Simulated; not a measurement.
# Pt4Zr4In4, PBE: a self-consistent calculation at fixed positions

Program: an electronic-structure code (development build), plane waves with its own PAW datasets. The cell is a known structure type with other elements put in, at an estimated volume. It was generated, and needn't be a real material.

## Input

Lengths are in Å, energies in eV and positions fractional. Keys for the starting density, mixing and convergence are left out.

```yaml
crystal:
  lattice:
    - [7.087675, 0.0, 0.0]
    - [0.0, 4.231677, 0.0]
    - [0.0, 0.0, 8.159326]
  atoms:
    - { symbol: Pt, position: [0.14473, 0.25, 0.06331] }
    - { symbol: Pt, position: [0.35527, 0.75, 0.56331] }
    - { symbol: Pt, position: [0.64473, 0.25, 0.43669] }
    - { symbol: Pt, position: [0.85527, 0.75, 0.93669] }
    - { symbol: Zr, position: [0.02709, 0.25, 0.68275] }
    - { symbol: Zr, position: [0.47291, 0.75, 0.18275] }
    - { symbol: Zr, position: [0.52709, 0.25, 0.81725] }
    - { symbol: Zr, position: [0.97291, 0.75, 0.31725] }
    - { symbol: In, position: [0.25502, 0.25, 0.3786] }
    - { symbol: In, position: [0.24498, 0.75, 0.8786] }
    - { symbol: In, position: [0.75502, 0.25, 0.1214] }
    - { symbol: In, position: [0.74498, 0.75, 0.6214] }
kpoints:
  mp_grid: { grid: [3, 4, 3], shift: [0.0, 0.0, 0.0] }
magnetization:
  spin_polarized: false
scf:
  occupations: { method: fermi_dirac, width: 0.0392 }
  lower_state_search: "off"
hamiltonian:
  pseudopotentials: { kind: paw }
  xc: pbe
basis:
  ecutwfc: 420
```

## Result

- Free energy: -89224.8584 eV per cell, -7435.4049 eV per atom (its zero depends on the PAW datasets)
- Energy extrapolated to zero smearing: -89224.8305 eV per cell
- Valence electrons: 172
- k-points at the start of the run: 12
- Spin: not polarised

Electrons near each atom are the smooth valence density's integral over a sphere (radii in Å: Pt 1.40, Zr 1.40, In 1.40). The spheres may overlap, only waves up to 11 Å⁻¹ are summed, and the values aren't ionic charges.

| Atom | Electrons |
|---|---|
| Pt 1 | 16.95 |
| Pt 2 | 16.95 |
| Pt 3 | 16.95 |
| Pt 4 | 16.95 |
| Zr 5 | 9.85 |
| Zr 6 | 9.85 |
| Zr 7 | 9.85 |
| Zr 8 | 9.85 |
| In 9 | 11.82 |
| In 10 | 11.82 |
| In 11 | 11.82 |
| In 12 | 11.82 |

Long-wave Fourier components of the smooth valence density, as its integral over the cell times exp(-iG·r), in electrons:

| h k l | d, Å | Re | Im |
|---|---|---|---|
| 1 0 1 | 5.351 | 20.4 | 0.00 |
| 1 0 -1 | 5.351 | 20.4 | 0.00 |
| 0 0 2 | 4.080 | 19.0 | 0.00 |
| 0 1 1 | 3.756 | -18.1 | 0.00 |
| 0 1 -1 | 3.756 | 18.1 | 0.00 |
| 2 0 0 | 3.544 | -20.4 | 0.00 |
| 1 0 2 | 3.536 | 2.88 | 0.00 |
| 1 0 -2 | 3.536 | -2.88 | 0.00 |
| 1 1 1 | 3.319 | -8.94 | 0.00 |
| 1 1 -1 | 3.319 | -8.94 | 0.00 |
| 1 -1 1 | 3.319 | 8.94 | 0.00 |
| 1 -1 -1 | 3.319 | 8.94 | 0.00 |
| 2 0 1 | 3.251 | -8.36 | 0.00 |
| 2 0 -1 | 3.251 | 8.36 | 0.00 |

This state isn't known to be the ground state.
